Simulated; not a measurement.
# COCl4, PBE: a self-consistent calculation at fixed positions

Program: an electronic-structure code (development build), plane waves with its own PAW datasets. The system is an isolated atom, molecule or cluster in a periodic box.

## Input

Lengths are in Å, energies in eV and positions fractional. Keys for the starting density, mixing and convergence are left out.

```yaml
crystal:
  lattice:
    - [14.320937, 0.0, 0.0]
    - [0.0, 14.443055, 0.0]
    - [0.0, 0.0, 14.645954]
  atoms:
    - { symbol: C, position: [0.500025691, 0.480367597, 0.464057969] }
    - { symbol: O, position: [0.484748464, 0.504746725, 0.550613903] }
    - { symbol: Cl, position: [0.593877637, 0.40268853, 0.448133866] }
    - { symbol: Cl, position: [0.406122363, 0.453773871, 0.397109864] }
    - { symbol: Cl, position: [0.543670506, 0.59731147, 0.414932946] }
    - { symbol: Cl, position: [0.449154473, 0.407115946, 0.602890136] }
kpoints:
  mp_grid: { grid: [1, 1, 1], shift: [0.0, 0.0, 0.0] }
magnetization:
  spin_polarized: false
scf:
  occupations: { method: fermi_dirac }
  lower_state_search: "off"
hamiltonian:
  pseudopotentials: { kind: paw }
  xc: pbe
basis:
  ecutwfc: 420
```

## Result

- Free energy: -5134.3257 eV per cell, -855.7209 eV per atom (its zero depends on the PAW datasets)
- Energy extrapolated to zero smearing: -5134.3257 eV per cell
- Valence electrons: 38
- k-points at the start of the run: 1
- Spin: not polarised

Electrons near each atom are the smooth valence density's integral over a sphere (radii in Å: C 1.06, O 0.95, Cl 1.28). The spheres may overlap, only waves up to 11 Å⁻¹ are summed, and the values aren't ionic charges.

| Atom | Electrons |
|---|---|
| C 1 | 4.64 |
| O 2 | 5.90 |
| Cl 3 | 6.35 |
| Cl 4 | 6.41 |
| Cl 5 | 6.19 |
| Cl 6 | 6.40 |

Long-wave Fourier components of the smooth valence density, as the integral over the cell of the density times exp(-iG·r), in electrons:

| h k l | d, Å | Re | Im |
|---|---|---|---|
| 0 0 1 | 14.646 | -32.5 | -4.68 |
| 0 1 0 | 14.443 | -33.0 | -5.88 |
| 1 0 0 | 14.321 | -34.0 | -0.80 |
| 0 1 1 | 10.284 | 29.9 | 8.92 |
| 0 1 -1 | 10.284 | 26.7 | 0.95 |
| 1 0 1 | 10.239 | 30.4 | 3.65 |
| 1 0 -1 | 10.239 | 27.8 | -3.51 |
| 1 1 0 | 10.169 | 28.5 | 5.99 |
| 1 -1 0 | 10.169 | 30.6 | -3.44 |
| 1 1 1 | 8.353 | -27.3 | -7.70 |
| 1 1 -1 | 8.353 | -22.3 | -1.31 |
| 1 -1 1 | 8.353 | -25.1 | 0.54 |
| 1 -1 -1 | 8.353 | -26.9 | 6.21 |
| 0 0 2 | 7.323 | 19.0 | 7.40 |

This state isn't known to be the ground state.
